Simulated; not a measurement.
# Si4Ag5, PBE: a self-consistent calculation at fixed positions

Program: an electronic-structure code (development build), plane waves with its own PAW datasets. The system is an isolated atom, molecule or cluster in a periodic box.

## Input

Lengths are in Å, energies in eV and positions fractional. Keys for the starting density, mixing and convergence are left out.

```yaml
crystal:
  lattice:
    - [12.268052, 0.0, 0.0]
    - [0.0, 13.288227, 0.0]
    - [0.0, 0.0, 13.671674]
  atoms:
    - { symbol: Si, position: [0.357062906, 0.485831549, 0.366052076] }
    - { symbol: Ag, position: [0.520729843, 0.391710092, 0.320404553] }
    - { symbol: Ag, position: [0.3860116, 0.661492964, 0.396684316] }
    - { symbol: Si, position: [0.642937094, 0.401684989, 0.447996887] }
    - { symbol: Si, position: [0.420468409, 0.418334128, 0.646811078] }
    - { symbol: Ag, position: [0.576958404, 0.329650191, 0.606363294] }
    - { symbol: Ag, position: [0.486255135, 0.49825887, 0.508252778] }
    - { symbol: Si, position: [0.521775204, 0.670349809, 0.528239308] }
    - { symbol: Ag, position: [0.448352186, 0.60095779, 0.679595447] }
kpoints:
  mp_grid: { grid: [1, 1, 1], shift: [0.0, 0.0, 0.0] }
magnetization:
  spin_polarized: false
scf:
  occupations: { method: fermi_dirac }
  lower_state_search: "off"
hamiltonian:
  pseudopotentials: { kind: paw }
  xc: pbe
basis:
  ecutwfc: 420
```

## Result

- Free energy: -40483.7122 eV per cell, -4498.1902 eV per atom (its zero depends on the PAW datasets)
- Energy extrapolated to zero smearing: -40483.6117 eV per cell
- Valence electrons: 111
- k-points at the start of the run: 1
- Spin: not polarised

Electrons near each atom are the smooth valence density's integral over a sphere (radii in Å: Si 1.40, Ag 1.40). The spheres may overlap, only waves up to 11 Å⁻¹ are summed, and the values aren't ionic charges.

| Atom | Electrons |
|---|---|
| Si 1 | 3.09 |
| Ag 2 | 18.13 |
| Ag 3 | 18.08 |
| Si 4 | 3.17 |
| Si 5 | 3.26 |
| Ag 6 | 18.11 |
| Ag 7 | 18.47 |
| Si 8 | 3.17 |
| Ag 9 | 18.06 |

Long-wave Fourier components of the smooth valence density, as its integral over the cell times exp(-iG·r), in electrons:

| h k l | d, Å | Re | Im |
|---|---|---|---|
| 0 0 1 | 13.672 | -75.9 | 0.88 |
| 0 1 0 | 13.288 | -78.5 | -2.47 |
| 1 0 0 | 12.268 | -95.9 | -9.88 |
| 0 1 1 | 9.529 | 52.6 | 0.63 |
| 0 1 -1 | 9.529 | 54.4 | 1.04 |
| 1 0 1 | 9.131 | 60.3 | 3.04 |
| 1 0 -1 | 9.131 | 69.9 | 8.26 |
| 1 1 0 | 9.014 | 90.8 | 12.0 |
| 1 -1 0 | 9.014 | 46.4 | 4.62 |
| 1 1 1 | 7.526 | -58.4 | -5.88 |
| 1 1 -1 | 7.526 | -66.4 | -7.13 |
| 1 -1 1 | 7.526 | -33.6 | -0.94 |
| 1 -1 -1 | 7.526 | -27.9 | -5.31 |
| 0 0 2 | 6.836 | 8.36 | -1.07 |

This state isn't known to be the ground state.
